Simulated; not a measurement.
# FeCr, PBE: a self-consistent calculation at fixed positions

Program: an electronic-structure code (development build), plane waves with its own PAW datasets. The cell is a known structure type with other elements put in, at an estimated volume, with no exact symmetry. It was generated, and needn't be a real material.

## Input

Lengths are in Å, energies in eV and positions fractional. Keys for the starting density, mixing and convergence are left out.

```yaml
crystal:
  lattice:
    - [2.57912253, -0.07773138, 0.0155636]
    - [0.07271276, 2.53911755, 0.02507232]
    - [-0.03937204, -0.0150173, 3.49833727]
  atoms:
    - { symbol: Fe, position: [0.008767813, 0.017901815, 0.996733065], spin: 3.24, spin_axis: [0.37189, -0.92428, 0.08605] }
    - { symbol: Cr, position: [0.519024989, 0.487530561, 0.511631972], spin: 2.43, spin_axis: [-0.68953, -0.33712, -0.64101] }
kpoints:
  mp_grid: { grid: [7, 7, 5], shift: [0.0, 0.0, 0.0] }
magnetization:
  noncollinear: true
  spin_orbit: false
scf:
  occupations: { method: fermi_dirac }
hamiltonian:
  pseudopotentials: { kind: paw }
  xc: pbe
basis:
  ecutwfc: 420
```

## Result

The moments were held by a constraint that the input above leaves out: spin_locking {"lock_directions": true}.

- Free energy: -7857.9279 eV per cell, -3928.9640 eV per atom (its zero depends on the PAW datasets)
- Energy extrapolated to zero smearing: -7857.8747 eV per cell
- Valence electrons: 30
- k-points at the start of the run: 123
- Spin: spinor wavefunctions, with every site's spin moment under 0.01 μB

Electrons near each atom are the smooth valence density's integral over a sphere (radii in Å: Fe 1.40, Cr 1.40). The spheres may overlap, only waves up to 11 Å⁻¹ are summed, and the values aren't ionic charges.

| Atom | Electrons |
|---|---|
| Fe 1 | 16.21 |
| Cr 2 | 13.88 |

Long-wave Fourier components of the smooth valence density, as its integral over the cell times exp(-iG·r), in electrons:

| h k l | d, Å | Re | Im |
|---|---|---|---|
| 0 0 1 | 3.498 | 2.13 | 1.02 |
| 1 0 0 | 2.580 | 2.06 | 0.43 |
| 0 1 0 | 2.540 | 1.97 | -1.82 |
| 1 0 -1 | 2.082 | 15.5 | -0.97 |
| 1 0 1 | 2.072 | 15.3 | -1.60 |
| 0 1 1 | 2.061 | 15.3 | -0.75 |
| 0 1 -1 | 2.050 | 15.1 | -0.12 |
| 1 -1 0 | 1.812 | 13.2 | -0.70 |
| 1 1 0 | 1.809 | 13.2 | -1.49 |
| 0 0 2 | 1.749 | 12.7 | -0.52 |
| 1 -1 -1 | 1.613 | 1.59 | 0.86 |
| 1 1 1 | 1.607 | 1.51 | -0.39 |
| 1 1 -1 | 1.607 | 1.44 | -1.37 |
| 1 -1 1 | 1.604 | 1.71 | 1.81 |
